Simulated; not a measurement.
# Eu2SiF6Sn2Se2Rh3, PBE: a self-consistent calculation at fixed positions

Program: an electronic-structure code (development build), plane waves with its own PAW datasets. The cell is a stack of two films. It was generated, and needn't be a real material.

## Input

Lengths are in Å, energies in eV and positions fractional. Keys for the starting density, mixing and convergence are left out.

```yaml
crystal:
  lattice:
    - [5.863813, -0.031509, -0.107451]
    - [2.929101, -5.130903, -0.03863]
    - [-0.188773, -0.0294, 10.174691]
  atoms:
    - { symbol: Eu, position: [0.53962, 0.074578, 0.067456] }
    - { symbol: Eu, position: [0.224172, 0.750327, 0.304611] }
    - { symbol: Si, position: [0.554532, 0.067854, 0.406224] }
    - { symbol: F, position: [0.667836, 0.245735, 0.327717] }
    - { symbol: F, position: [0.483762, 0.62757, 0.065159] }
    - { symbol: F, position: [0.058768, 0.621611, 0.040747] }
    - { symbol: F, position: [0.272591, 0.213946, 0.322653] }
    - { symbol: F, position: [0.11664, 0.00331, 0.052214] }
    - { symbol: F, position: [0.662657, 0.7934, 0.321039] }
    - { symbol: Sn, position: [0.174706, 0.253729, 0.782437] }
    - { symbol: Se, position: [0.77238, 0.909049, 0.635043] }
    - { symbol: Se, position: [0.563317, 0.61985, 0.914605] }
    - { symbol: Sn, position: [0.485907, 0.602054, 0.529592] }
    - { symbol: Rh, position: [0.657188, 0.276827, 0.779655] }
    - { symbol: Rh, position: [0.969247, 0.114087, 0.549822] }
    - { symbol: Rh, position: [0.14924, 0.794309, 0.789244] }
kpoints:
  mp_grid: { grid: [4, 4, 2], shift: [0.0, 0.5, 0.0] }
magnetization:
  spin_polarized: false
scf:
  occupations: { method: fermi_dirac }
  lower_state_search: "off"
hamiltonian:
  pseudopotentials: { kind: paw }
  xc: pbe
basis:
  ecutwfc: 420
```

## Result

- Free energy: -65202.1439 eV per cell, -4075.1340 eV per atom (its zero depends on the PAW datasets)
- Energy extrapolated to zero smearing: -65201.2048 eV per cell
- Valence electrons: 191
- k-points at the start of the run: 16
- Spin: not polarised

Electrons near each atom are the smooth valence density's integral over a sphere (radii in Å: Eu 1.40, Si 1.40, F 0.96, Sn 1.40, Se 1.40, Rh 1.40). The spheres may overlap, only waves up to 11 Å⁻¹ are summed, and the values aren't ionic charges.

| Atom | Electrons |
|---|---|
| Eu 1 | 14.62 |
| Eu 2 | 14.83 |
| Si 3 | 5.82 |
| F 4 | 6.76 |
| F 5 | 6.90 |
| F 6 | 6.61 |
| F 7 | 6.79 |
| F 8 | 6.63 |
| F 9 | 6.79 |
| Sn 10 | 12.08 |
| Se 11 | 15.36 |
| Se 12 | 16.31 |
| Sn 13 | 12.29 |
| Rh 14 | 16.36 |
| Rh 15 | 16.29 |
| Rh 16 | 16.16 |

Long-wave Fourier components of the smooth valence density, as its integral over the cell times exp(-iG·r), in electrons:

| h k l | d, Å | Re | Im |
|---|---|---|---|
| 0 0 1 | 10.169 | 0.71 | 23.2 |
| 0 1 0 | 5.115 | 19.5 | 11.4 |
| 1 1 0 | 5.096 | 39.6 | 3.62 |
| 0 0 2 | 5.085 | -5.81 | 6.57 |
| 1 0 0 | 5.074 | -17.8 | -0.86 |
| 1 1 -1 | 4.610 | -11.5 | -18.1 |
| 1 0 -1 | 4.605 | -2.01 | -23.4 |
| 0 1 1 | 4.581 | -2.72 | 4.74 |
| 0 1 -1 | 4.559 | -20.8 | 7.88 |
| 1 1 1 | 4.504 | -11.2 | 13.8 |
| 1 0 1 | 4.479 | -27.2 | 1.74 |
| 1 0 -2 | 3.656 | -23.3 | 22.8 |
| 1 1 -2 | 3.653 | -12.7 | -27.6 |
| 0 1 2 | 3.617 | -3.43 | -13.2 |

This state isn't known to be the ground state.
